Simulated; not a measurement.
# N6PtNa2H6, PBE: a self-consistent calculation at fixed positions

Program: an electronic-structure code (development build), plane waves with its own PAW datasets. The cell is a known structure type with other elements put in, at an estimated volume. It was generated, and needn't be a real material.

## Input

Lengths are in Å, energies in eV and positions fractional. Keys for the starting density, mixing and convergence are left out.

```yaml
crystal:
  lattice:
    - [2.961352, 5.129208, 0.0]
    - [-2.961352, 5.129208, 0.0]
    - [0.0, 0.0, 4.829782]
  atoms:
    - { symbol: "N", position: [0.296, 0.727, 0.256] }
    - { symbol: "N", position: [0.977, 0.296, 0.256] }
    - { symbol: "N", position: [0.727, 0.977, 0.256] }
    - { symbol: "N", position: [0.704, 0.273, 0.744] }
    - { symbol: "N", position: [0.023, 0.704, 0.744] }
    - { symbol: "N", position: [0.273, 0.023, 0.744] }
    - { symbol: Pt, position: [0.0, 0.0, 0.0] }
    - { symbol: Na, position: [0.3333, 0.3334, 0.0] }
    - { symbol: Na, position: [0.6667, 0.6666, 0.0] }
    - { symbol: H, position: [0.346, 0.803, 0.404] }
    - { symbol: H, position: [0.851, 0.346, 0.404] }
    - { symbol: H, position: [0.803, 0.851, 0.404] }
    - { symbol: H, position: [0.654, 0.197, 0.596] }
    - { symbol: H, position: [0.149, 0.654, 0.596] }
    - { symbol: H, position: [0.197, 0.149, 0.596] }
kpoints:
  mp_grid: { grid: [4, 4, 4], shift: [0.0, 0.0, 0.5] }
magnetization:
  spin_polarized: false
scf:
  occupations: { method: fermi_dirac }
  lower_state_search: "off"
hamiltonian:
  pseudopotentials: { kind: paw }
  xc: pbe
basis:
  ecutwfc: 420
```

## Result

- Free energy: -17885.6171 eV per cell, -1192.3745 eV per atom (its zero depends on the PAW datasets)
- Energy extrapolated to zero smearing: -17885.4616 eV per cell
- Valence electrons: 72
- k-points at the start of the run: 32
- Spin: not polarised

Electrons near each atom are the smooth valence density's integral over a sphere (radii in Å: N 1.02, Pt 1.40, Na 1.40, H 0.66). The spheres may overlap, only waves up to 11 Å⁻¹ are summed, and the values aren't ionic charges.

| Atom | Electrons |
|---|---|
| N 1 | 4.90 |
| N 2 | 4.90 |
| N 3 | 4.90 |
| N 4 | 4.90 |
| N 5 | 4.90 |
| N 6 | 4.90 |
| Pt 7 | 17.19 |
| Na 8 | 8.41 |
| Na 9 | 8.41 |
| H 10 | 1.07 |
| H 11 | 1.07 |
| H 12 | 1.07 |
| H 13 | 1.07 |
| H 14 | 1.07 |
| H 15 | 1.07 |

Long-wave Fourier components of the smooth valence density, as its integral over the cell times exp(-iG·r), in electrons:

| h k l | d, Å | Re | Im |
|---|---|---|---|
| 0 1 0 | 5.129 | 12.3 | 0.00 |
| 1 0 0 | 5.129 | 12.3 | 0.00 |
| 1 1 0 | 5.129 | 12.3 | 0.00 |
| 0 0 1 | 4.830 | 25.2 | 0.00 |
| 0 1 1 | 3.516 | 6.31 | 0.00 |
| 0 1 -1 | 3.516 | 2.55 | 0.00 |
| 1 0 1 | 3.516 | 6.32 | 0.00 |
| 1 0 -1 | 3.516 | 2.56 | 0.00 |
| 1 1 1 | 3.516 | 2.56 | 0.00 |
| 1 1 -1 | 3.516 | 6.32 | 0.00 |
| 1 -1 0 | 2.961 | 13.6 | 0.00 |
| 1 2 0 | 2.961 | 13.6 | 0.00 |
| 2 1 0 | 2.961 | 13.6 | 0.00 |
| 0 2 0 | 2.565 | -3.32 | 0.00 |

This state isn't known to be the ground state.
